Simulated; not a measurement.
# TeO2Mg2, a composed functional: a self-consistent calculation at fixed positions

Program: an electronic-structure code (development build), plane waves with its own PAW datasets. The cell is a known structure type with other elements put in, then strained and with its atoms displaced. It was generated, and needn't be a real material.

## Input

Lengths are in Å, energies in eV and positions fractional. Keys for the starting density, mixing and convergence are left out.

```yaml
crystal:
  lattice:
    - [-0.031078, 3.531008, -0.029901]
    - [3.618529, -0.031078, -0.074287]
    - [1.911249, 1.797269, -5.540906]
  atoms:
    - { symbol: Te, position: [0.985982, 0.020202, 0.00147] }
    - { symbol: O, position: [0.257814, 0.782094, 0.49661] }
    - { symbol: O, position: [0.733451, 0.234727, 0.505077] }
    - { symbol: Mg, position: [0.358881, 0.339551, 0.332495] }
    - { symbol: Mg, position: [0.668116, 0.641979, 0.688854] }
kpoints:
  mp_grid: { grid: [5, 5, 4], shift: [0.0, 0.5, 0.5] }
magnetization:
  spin_polarized: false
scf:
  occupations: { method: fermi_dirac, width: 0.0924 }
  lower_state_search: "off"
hamiltonian:
  pseudopotentials: { kind: paw }
  xc: { exchange: rpbe, correlation: none }
basis:
  ecutwfc: 420
```

## Result

- Free energy: -11864.5318 eV per cell, -2372.9064 eV per atom (its zero depends on the PAW datasets)
- Energy extrapolated to zero smearing: -11864.4656 eV per cell
- Valence electrons: 48
- k-points at the start of the run: 50
- Spin: not polarised

Electrons near each atom are the smooth valence density's integral over a sphere (radii in Å: Te 1.40, O 0.95, Mg 1.40). The spheres may overlap, only waves up to 11 Å⁻¹ are summed, and the values aren't ionic charges.

| Atom | Electrons |
|---|---|
| Te 1 | 14.14 |
| O 2 | 5.69 |
| O 3 | 5.70 |
| Mg 4 | 9.80 |
| Mg 5 | 9.49 |

Long-wave Fourier components of the smooth valence density, as its integral over the cell times exp(-iG·r), in electrons:

| h k l | d, Å | Re | Im |
|---|---|---|---|
| 0 0 1 | 5.485 | -5.57 | 0.45 |
| 0 1 1 | 3.478 | 2.12 | -1.32 |
| 0 1 0 | 3.392 | 3.11 | -1.92 |
| 1 0 1 | 3.378 | 3.53 | 1.97 |
| 1 0 0 | 3.343 | 1.19 | 1.61 |
| 0 0 2 | 2.742 | 8.89 | 0.90 |
| 0 1 2 | 2.627 | 22.3 | -2.28 |
| 1 0 2 | 2.562 | 20.7 | -2.32 |
| 1 -1 0 | 2.549 | 12.8 | -0.86 |
| 0 1 -1 | 2.518 | 19.3 | 0.76 |
| 1 0 -1 | 2.518 | 21.7 | 0.57 |
| 1 1 1 | 2.504 | 12.9 | -1.36 |
| 1 -1 -1 | 2.327 | 8.61 | 2.67 |
| 1 1 2 | 2.314 | 7.86 | 0.39 |

This state isn't known to be the ground state.
